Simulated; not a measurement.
# Sm3Ce3Hg3, PBE: a self-consistent calculation at fixed positions

Program: an electronic-structure code (development build), plane waves with its own PAW datasets. The cell is a known structure type with other elements put in, at an estimated volume. It was generated, and needn't be a real material.

## Input

Lengths are in Å, energies in eV and positions fractional. Keys for the starting density, mixing and convergence are left out.

```yaml
crystal:
  lattice:
    - [4.095594, 7.093774, 0.0]
    - [-4.095594, 7.093774, 0.0]
    - [0.0, 0.0, 4.09506]
  atoms:
    - { symbol: Sm, position: [0.6, 0.4, 0.5] }
    - { symbol: Sm, position: [0.4, 0.0, 0.5] }
    - { symbol: Sm, position: [0.0, 0.6, 0.5] }
    - { symbol: Ce, position: [0.0, 0.0, 0.5] }
    - { symbol: Ce, position: [0.3333, 0.3334, 0.0] }
    - { symbol: Ce, position: [0.6667, 0.6666, 0.0] }
    - { symbol: Hg, position: [0.26, 0.74, 0.0] }
    - { symbol: Hg, position: [0.74, 0.0, 0.0] }
    - { symbol: Hg, position: [0.0, 0.26, 0.0] }
kpoints:
  mp_grid: { grid: [3, 3, 5], shift: [0.0, 0.0, 0.0] }
magnetization:
  spin_polarized: false
scf:
  occupations: { method: fermi_dirac }
  lower_state_search: "off"
hamiltonian:
  pseudopotentials: { kind: paw }
  xc: pbe
basis:
  ecutwfc: 420
```

## Result

- Free energy: -85888.3372 eV per cell, -9543.1486 eV per atom (its zero depends on the PAW datasets)
- Energy extrapolated to zero smearing: -85887.0443 eV per cell
- Valence electrons: 144
- k-points at the start of the run: 12
- Spin: not polarised

Electrons near each atom are the smooth valence density's integral over a sphere (radii in Å: Sm 1.40, Ce 1.40, Hg 1.40). The spheres may overlap, only waves up to 11 Å⁻¹ are summed, and the values aren't ionic charges.

| Atom | Electrons |
|---|---|
| Sm 1 | 13.81 |
| Sm 2 | 13.81 |
| Sm 3 | 13.81 |
| Ce 4 | 9.54 |
| Ce 5 | 9.56 |
| Ce 6 | 9.56 |
| Hg 7 | 18.75 |
| Hg 8 | 18.75 |
| Hg 9 | 18.75 |

Long-wave Fourier components of the smooth valence density, as its integral over the cell times exp(-iG·r), in electrons:

| h k l | d, Å | Re | Im |
|---|---|---|---|
| 0 1 0 | 7.094 | 7.24 | 0.00 |
| 1 1 0 | 7.094 | 7.25 | 0.00 |
| 1 0 0 | 7.094 | 7.25 | 0.00 |
| 1 2 0 | 4.096 | -10.9 | 9.00 |
| 1 -1 0 | 4.096 | -10.9 | 9.00 |
| 2 1 0 | 4.096 | -10.9 | -9.00 |
| 0 0 1 | 4.095 | 19.7 | 0.00 |
| 0 2 0 | 3.547 | 2.28 | 0.00 |
| 2 2 0 | 3.547 | 2.27 | 0.00 |
| 2 0 0 | 3.547 | 2.27 | 0.00 |
| 0 1 1 | 3.546 | 6.91 | 0.00 |
| 0 1 -1 | 3.546 | 6.91 | 0.00 |
| 1 1 1 | 3.546 | 6.92 | 0.00 |
| 1 1 -1 | 3.546 | 6.92 | 0.00 |

This state isn't known to be the ground state.
